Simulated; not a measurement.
# Cu2F4, r2SCAN: a self-consistent calculation at fixed positions

Program: an electronic-structure code (development build), plane waves with its own PAW datasets. The cell is a known structure type with other elements put in, at an estimated volume. It was generated, and needn't be a real material.

## Input

Lengths are in Å, energies in eV and positions fractional. Keys for the starting density, mixing and convergence are left out.

```yaml
crystal:
  lattice:
    - [4.77482704, 0.0, 0.0]
    - [0.0, 4.77482704, 0.0]
    - [0.0, 0.0, 3.13874056]
  atoms:
    - { symbol: Cu, position: [0.0, 0.0, 0.0], spin: 1.0 }
    - { symbol: Cu, position: [0.5, 0.5, 0.5], spin: 1.0 }
    - { symbol: F, position: [0.304, 0.304, 0.0] }
    - { symbol: F, position: [0.696, 0.696, 0.0] }
    - { symbol: F, position: [0.804, 0.196, 0.5] }
    - { symbol: F, position: [0.196, 0.804, 0.5] }
kpoints:
  mp_grid: { grid: [4, 4, 6], shift: [0.5, 0.5, 0.0] }
magnetization:
  spin_polarized: true
scf:
  occupations: { method: gaussian, width: 0.0426 }
hamiltonian:
  pseudopotentials: { kind: paw }
  xc: r2scan
basis:
  ecutwfc: 500
```

## Result

- Free energy: -16500.4440 eV per cell, -2750.0740 eV per atom (its zero depends on the PAW datasets)
- Energy extrapolated to zero smearing: -16500.4432 eV per cell
- Valence electrons: 66
- k-points at the start of the run: 12
- Spin: collinear
- Total spin moment of the cell: about 2.0 μB

Electrons near each atom are the smooth valence density's integral over a sphere (radii in Å: Cu 1.40, F 0.96). The spheres may overlap, only waves up to 11 Å⁻¹ are summed, and the values aren't ionic charges. The spin moments are the program's own, from other spheres that don't overlap.

| Atom | Electrons | Spin moment, μB |
|---|---|---|
| Cu 1 | 18.48 | 0.77 |
| Cu 2 | 18.48 | 0.77 |
| F 3 | 6.74 | 0.12 |
| F 4 | 6.74 | 0.12 |
| F 5 | 6.74 | 0.12 |
| F 6 | 6.74 | 0.12 |

Long-wave Fourier components of the smooth valence density, as its integral over the cell times exp(-iG·r), in electrons:

| h k l | d, Å | Re | Im |
|---|---|---|---|
| 1 1 0 | 3.376 | 32.6 | 0.00 |
| 1 -1 0 | 3.376 | 32.6 | 0.00 |
| 0 1 1 | 2.623 | 20.3 | 0.00 |
| 0 1 -1 | 2.623 | 20.3 | 0.00 |
| 1 0 1 | 2.623 | 20.3 | 0.00 |
| 1 0 -1 | 2.623 | 20.3 | 0.00 |
| 0 2 0 | 2.387 | 11.1 | 0.00 |
| 2 0 0 | 2.387 | 11.1 | 0.00 |
| 1 1 1 | 2.299 | -16.3 | 0.00 |
| 1 1 -1 | 2.299 | -16.3 | 0.00 |
| 1 -1 1 | 2.299 | 16.3 | 0.00 |
| 1 -1 -1 | 2.299 | 16.3 | 0.00 |
| 1 2 0 | 2.135 | 10.1 | 0.00 |
| 1 -2 0 | 2.135 | -10.1 | 0.00 |

This state isn't known to be the ground state.
